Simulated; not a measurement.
# K4Zn4As4, LDA: a self-consistent calculation at fixed positions

Program: an electronic-structure code (development build), plane waves with its own PAW datasets. The cell is a slab in vacuum. It was generated, and needn't be a real material.

## Input

Lengths are in Å, energies in eV and positions fractional. Keys for the starting density, mixing and convergence are left out.

```yaml
crystal:
  lattice:
    - [4.169472, 0.0, 0.0]
    - [-2.137557, 3.56775, 0.0]
    - [0.0, 0.0, 35.07713012]
  atoms:
    - { symbol: K, position: [0.979322, 0.965014, 0.3967105] }
    - { symbol: K, position: [0.005581, 0.98667, 0.67849469] }
    - { symbol: K, position: [0.019744, 0.999408, 0.24868854] }
    - { symbol: K, position: [0.046573, 0.011088, 0.53426268] }
    - { symbol: Zn, position: [0.348861, 0.633115, 0.32404883] }
    - { symbol: Zn, position: [0.323142, 0.643058, 0.60543441] }
    - { symbol: Zn, position: [0.640275, 0.285539, 0.46661007] }
    - { symbol: Zn, position: [0.69896, 0.335505, 0.75131146] }
    - { symbol: As, position: [0.38553, 0.661011, 0.46095086] }
    - { symbol: As, position: [0.344618, 0.653717, 0.74984] }
    - { symbol: As, position: [0.658452, 0.380823, 0.32326528] }
    - { symbol: As, position: [0.720699, 0.407634, 0.60726027] }
kpoints:
  mp_grid: { grid: [5, 5, 1], shift: [0.5, 0.0, 0.0] }
magnetization:
  spin_polarized: false
scf:
  occupations: { method: fermi_dirac }
hamiltonian:
  pseudopotentials: { kind: paw }
  xc: lda
basis:
  ecutwfc: 420
efield:
  axis: 3
  dipole_correction: true
```

## Result

- Free energy: -38067.3660 eV per cell, -3172.2805 eV per atom (its zero depends on the PAW datasets)
- Energy extrapolated to zero smearing: -38067.3160 eV per cell
- Valence electrons: 144
- k-points at the start of the run: 13
- Spin: not polarised

Electrons near each atom are the smooth valence density's integral over a sphere (radii in Å: K 1.40, Zn 1.40, As 1.40). The spheres may overlap, only waves up to 11 Å⁻¹ are summed, and the values aren't ionic charges.

| Atom | Electrons |
|---|---|
| K 1 | 7.87 |
| K 2 | 7.84 |
| K 3 | 7.83 |
| K 4 | 7.85 |
| Zn 5 | 11.64 |
| Zn 6 | 11.54 |
| Zn 7 | 11.50 |
| Zn 8 | 11.39 |
| As 9 | 14.27 |
| As 10 | 14.11 |
| As 11 | 14.37 |
| As 12 | 14.29 |

Long-wave Fourier components of the smooth valence density, as its integral over the cell times exp(-iG·r), in electrons:

| h k l | d, Å | Re | Im |
|---|---|---|---|
| 0 0 1 | 35.077 | -78.9 | 9.02 |
| 0 0 2 | 17.539 | -16.6 | 5.16 |
| 0 0 3 | 11.692 | 20.9 | -10.5 |
| 0 0 4 | 8.769 | 15.8 | -9.97 |
| 0 0 5 | 7.015 | -5.58 | 9.12 |
| 0 0 6 | 5.846 | -16.5 | 35.4 |
| 0 0 7 | 5.011 | -0.66 | -64.8 |
| 0 0 8 | 4.385 | 13.4 | 35.7 |
| 0 0 9 | 3.897 | 9.89 | 6.63 |
| 1 -1 0 | 3.623 | -6.62 | -0.11 |
| 1 -1 1 | 3.604 | -0.31 | -12.3 |
| 1 -1 -1 | 3.604 | 5.89 | 13.7 |
| 1 0 0 | 3.577 | -18.2 | 2.08 |
| 0 1 0 | 3.568 | -25.5 | 3.51 |

This state isn't known to be the ground state.
